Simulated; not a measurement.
# As4BrO6KB, a composed functional: a self-consistent calculation at fixed positions

Program: an electronic-structure code (development build), plane waves with its own PAW datasets. The cell is a crystal's, with a point defect. It was generated, and needn't be a real material.

## Input

Lengths are in Å, energies in eV and positions fractional. Keys for the starting density, mixing and convergence are left out.

```yaml
crystal:
  lattice:
    - [2.636843, 4.55675, 0.019378]
    - [-2.631797, 4.553838, 0.01693]
    - [0.004174, 0.035747, 8.964332]
  atoms:
    - { symbol: As, position: [0.351144, 0.341563, 0.205224] }
    - { symbol: As, position: [0.674528, 0.655677, 0.230652] }
    - { symbol: As, position: [0.299696, 0.331904, 0.797355] }
    - { symbol: As, position: [0.665922, 0.654614, 0.791709] }
    - { symbol: Br, position: [0.013121, 0.999503, 0.994265] }
    - { symbol: O, position: [0.502654, 0.486981, 0.310421] }
    - { symbol: O, position: [0.479954, 0.015563, 0.31356] }
    - { symbol: O, position: [0.986055, 0.474314, 0.317398] }
    - { symbol: O, position: [0.990839, 0.49302, 0.675665] }
    - { symbol: O, position: [0.523991, 0.979775, 0.669653] }
    - { symbol: O, position: [0.496493, 0.481122, 0.684498] }
    - { symbol: K, position: [0.017345, 0.995036, 0.487692] }
    - { symbol: B, position: [0.715188, 0.637307, 0.485845] }
kpoints:
  mp_grid: { grid: [4, 4, 2], shift: [0.0, 0.5, 0.5] }
magnetization:
  spin_polarized: false
scf:
  occupations: { method: fermi_dirac }
  lower_state_search: "off"
hamiltonian:
  pseudopotentials: { kind: paw }
  xc:
    exchange: { pbe: { weight: 1.0, kappa: 0.819, mu: 0.246 } }
    correlation: lda
basis:
  ecutwfc: 420
```

## Result

- Free energy: -27643.1444 eV per cell, -2126.3957 eV per atom (its zero depends on the PAW datasets)
- Energy extrapolated to zero smearing: -27643.0727 eV per cell
- Valence electrons: 115
- k-points at the start of the run: 16
- Spin: not polarised

Electrons near each atom are the smooth valence density's integral over a sphere (radii in Å: As 1.40, Br 1.40, O 0.95, K 1.40, B 1.15). The spheres may overlap, only waves up to 11 Å⁻¹ are summed, and the values aren't ionic charges.

| Atom | Electrons |
|---|---|
| As 1 | 15.30 |
| As 2 | 16.09 |
| As 3 | 14.64 |
| As 4 | 14.90 |
| Br 5 | 6.09 |
| O 6 | 6.03 |
| O 7 | 5.85 |
| O 8 | 5.94 |
| O 9 | 5.84 |
| O 10 | 5.71 |
| O 11 | 5.76 |
| K 12 | 7.84 |
| B 13 | 2.30 |

Long-wave Fourier components of the smooth valence density, as its integral over the cell times exp(-iG·r), in electrons:

| h k l | d, Å | Re | Im |
|---|---|---|---|
| 0 0 1 | 8.964 | -5.60 | -1.48 |
| 1 0 0 | 4.563 | -22.3 | 1.70 |
| 0 1 0 | 4.559 | -26.5 | -0.89 |
| 1 1 0 | 4.555 | -23.8 | -4.66 |
| 0 0 2 | 4.482 | -49.1 | 3.82 |
| 1 0 1 | 4.074 | -1.17 | -1.09 |
| 1 1 1 | 4.074 | -0.63 | 0.65 |
| 0 1 1 | 4.069 | -3.49 | -2.40 |
| 1 0 -1 | 4.059 | -3.85 | -6.60 |
| 0 1 -1 | 4.058 | -2.21 | -3.19 |
| 1 1 -1 | 4.048 | -2.18 | 6.33 |
| 1 1 2 | 3.208 | 34.7 | -0.35 |
| 1 0 2 | 3.205 | 30.8 | 0.23 |
| 0 1 2 | 3.201 | 32.8 | 1.02 |

This state isn't known to be the ground state.
